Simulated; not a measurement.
# F2S2Er2, PBE +U with spin-orbit coupling: a self-consistent calculation at fixed positions

Program: an electronic-structure code (development build), plane waves with its own PAW datasets. The cell matches entry 1532174 of the Crystallography Open Database, at 1.015 times its volume per atom.

## Input

Lengths are in Å, energies in eV and positions fractional. Keys for the starting density, mixing and convergence are left out.

```yaml
crystal:
  lattice:
    - [3.764495, 0.0, 0.0]
    - [0.0, 3.764495, 0.0]
    - [0.0, 0.0, 6.846857]
  atoms:
    - { symbol: F, position: [0.75, 0.25, 0.0] }
    - { symbol: F, position: [0.25, 0.75, 0.0] }
    - { symbol: S, position: [0.25, 0.25, 0.6449] }
    - { symbol: S, position: [0.75, 0.75, 0.3551] }
    - { symbol: Er, position: [0.25, 0.25, 0.22864], spin: 3, spin_axis: [0.59353, 0.66166, -0.45817] }
    - { symbol: Er, position: [0.75, 0.75, 0.77136], spin: 3, spin_axis: [0.59353, 0.66166, -0.45817] }
kpoints:
  mp_grid: { grid: [5, 5, 3], shift: [0.0, 0.0, 0.5] }
magnetization:
  noncollinear: true
  spin_orbit: true
scf:
  occupations: { method: gaussian, width: 0.0533 }
hamiltonian:
  pseudopotentials: { kind: paw_fr }
  xc: pbe
  hubbard:
    sites: [{ species: Er, l: f, u_eff: 6.15 }]
    projectors: all-electron-ortho-atomic
basis:
  ecutwfc: 420
```

## Result

- Free energy: -27634.0979 eV per cell, -4605.6830 eV per atom (its zero depends on the PAW datasets)
- Energy extrapolated to zero smearing: -27634.0979 eV per cell
- Valence electrons: 70
- k-points at the start of the run: 75 (the crystal's symmetry wasn't imposed)
- Spin: spinor wavefunctions
- Total spin moment of the cell: about (2.5, 2.5, -4.1) μB

Electrons near each atom are the smooth valence density's integral over a sphere (radii in Å: F 0.96, S 1.32, Er 1.40). The spheres may overlap, only waves up to 11 Å⁻¹ are summed, and the values aren't ionic charges. The spin moments are the program's own, under a smooth weight round each atom that overlaps its neighbours', so an atom can show some of a neighbour's spin and they needn't add up to the total.

| Atom | Electrons | Spin moment (x, y, z), μB |
|---|---|---|
| F 1 | 6.73 | 0.01, 0.01, -0.02 |
| F 2 | 6.73 | 0.01, 0.01, -0.02 |
| S 3 | 5.45 | 0.00, 0.00, 0.00 |
| S 4 | 5.45 | 0.00, 0.00, 0.00 |
| Er 5 | 19.71 | 1.13, 1.15, -2.03 |
| Er 6 | 19.71 | 1.24, 1.26, -1.90 |

Eigenvalues of the Hubbard occupation matrices (spin and orbital together):

- Er 5 4f: 0.01 0.01 0.01 1.00 1.00 1.00 1.00 1.00 1.00 1.00 1.00 1.00 1.00 1.00
- Er 6 4f: 0.01 0.01 0.01 1.00 1.00 1.00 1.00 1.00 1.00 1.00 1.00 1.00 1.00 1.00

Long-wave Fourier components of the smooth valence density, as its integral over the cell times exp(-iG·r), in electrons:

| h k l | d, Å | Re | Im |
|---|---|---|---|
| 0 0 1 | 6.847 | 12.2 | 0.00 |
| 0 0 2 | 3.423 | -20.0 | 0.00 |
| 0 1 1 | 3.299 | -25.1 | 0.00 |
| 0 1 -1 | 3.299 | 25.1 | 0.00 |
| 1 0 1 | 3.299 | -25.1 | 0.00 |
| 1 0 -1 | 3.299 | 25.1 | 0.00 |
| 1 1 0 | 2.662 | -20.4 | 0.00 |
| 1 -1 0 | 2.662 | 20.4 | 0.01 |
| 0 1 2 | 2.533 | -10.3 | 0.00 |
| 0 1 -2 | 2.533 | 10.3 | 0.00 |
| 1 0 2 | 2.533 | -10.3 | 0.00 |
| 1 0 -2 | 2.533 | 10.3 | 0.00 |
| 1 1 1 | 2.481 | 8.60 | 0.00 |
| 1 1 -1 | 2.481 | 8.57 | 0.00 |

This state isn't known to be the ground state. An open f shell has many self-consistent states, and a run often ends in a higher one.
